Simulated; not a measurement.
# Tl4O2, PBE: a self-consistent calculation at fixed positions

Program: an electronic-structure code (development build), plane waves with its own PAW datasets. The cell matches entry 1528007 of the Crystallography Open Database, at 1.035 times its volume per atom.

## Input

Lengths are in Å, energies in eV and positions fractional. Keys for the starting density, mixing and convergence are left out.

```yaml
crystal:
  lattice:
    - [1.778103, 3.079759, 0.0]
    - [-1.778103, 3.079759, 0.0]
    - [0.0, -2.053172, 12.757562]
  atoms:
    - { symbol: Tl, position: [0.29, 0.29, 0.87] }
    - { symbol: Tl, position: [0.71, 0.71, 0.13] }
    - { symbol: Tl, position: [0.123, 0.123, 0.369] }
    - { symbol: Tl, position: [0.877, 0.877, 0.631] }
    - { symbol: O, position: [0.417, 0.417, 0.251] }
    - { symbol: O, position: [0.583, 0.583, 0.749] }
kpoints:
  mp_grid: { grid: [6, 6, 2], shift: [0.5, 0.5, 0.0] }
magnetization:
  spin_polarized: false
scf:
  occupations: { method: fermi_dirac }
  lower_state_search: "off"
hamiltonian:
  pseudopotentials: { kind: paw }
  xc: pbe
basis:
  ecutwfc: 420
```

## Result

- Free energy: -46909.8771 eV per cell, -7818.3129 eV per atom (its zero depends on the PAW datasets)
- Energy extrapolated to zero smearing: -46909.8751 eV per cell
- Valence electrons: 64
- k-points at the start of the run: 24
- Spin: not polarised

Electrons near each atom are the smooth valence density's integral over a sphere (radii in Å: Tl 1.40, O 0.95). The spheres may overlap, only waves up to 11 Å⁻¹ are summed, and the values aren't ionic charges.

| Atom | Electrons |
|---|---|
| Tl 1 | 11.19 |
| Tl 2 | 11.19 |
| Tl 3 | 11.20 |
| Tl 4 | 11.20 |
| O 5 | 5.51 |
| O 6 | 5.51 |

Long-wave Fourier components of the smooth valence density, as its integral over the cell times exp(-iG·r), in electrons:

| h k l | d, Å | Re | Im |
|---|---|---|---|
| 0 0 1 | 12.758 | 0.04 | 0.00 |
| 0 0 2 | 6.379 | -14.4 | 0.00 |
| 0 0 3 | 4.253 | 0.42 | 0.00 |
| 0 0 4 | 3.189 | -19.7 | 0.00 |
| 1 1 -1 | 3.070 | -1.35 | 0.00 |
| 0 1 0 | 3.070 | -1.35 | 0.00 |
| 1 0 0 | 3.070 | -1.35 | 0.00 |
| 1 1 0 | 3.041 | -7.41 | 0.00 |
| 0 1 -1 | 3.041 | -7.41 | 0.00 |
| 1 0 -1 | 3.041 | -7.41 | 0.00 |
| 0 1 1 | 2.932 | -10.7 | 0.00 |
| 1 0 1 | 2.932 | -10.7 | 0.00 |
| 1 1 -2 | 2.932 | -10.7 | 0.00 |
| 0 1 -2 | 2.857 | -14.8 | 0.00 |

This state isn't known to be the ground state.
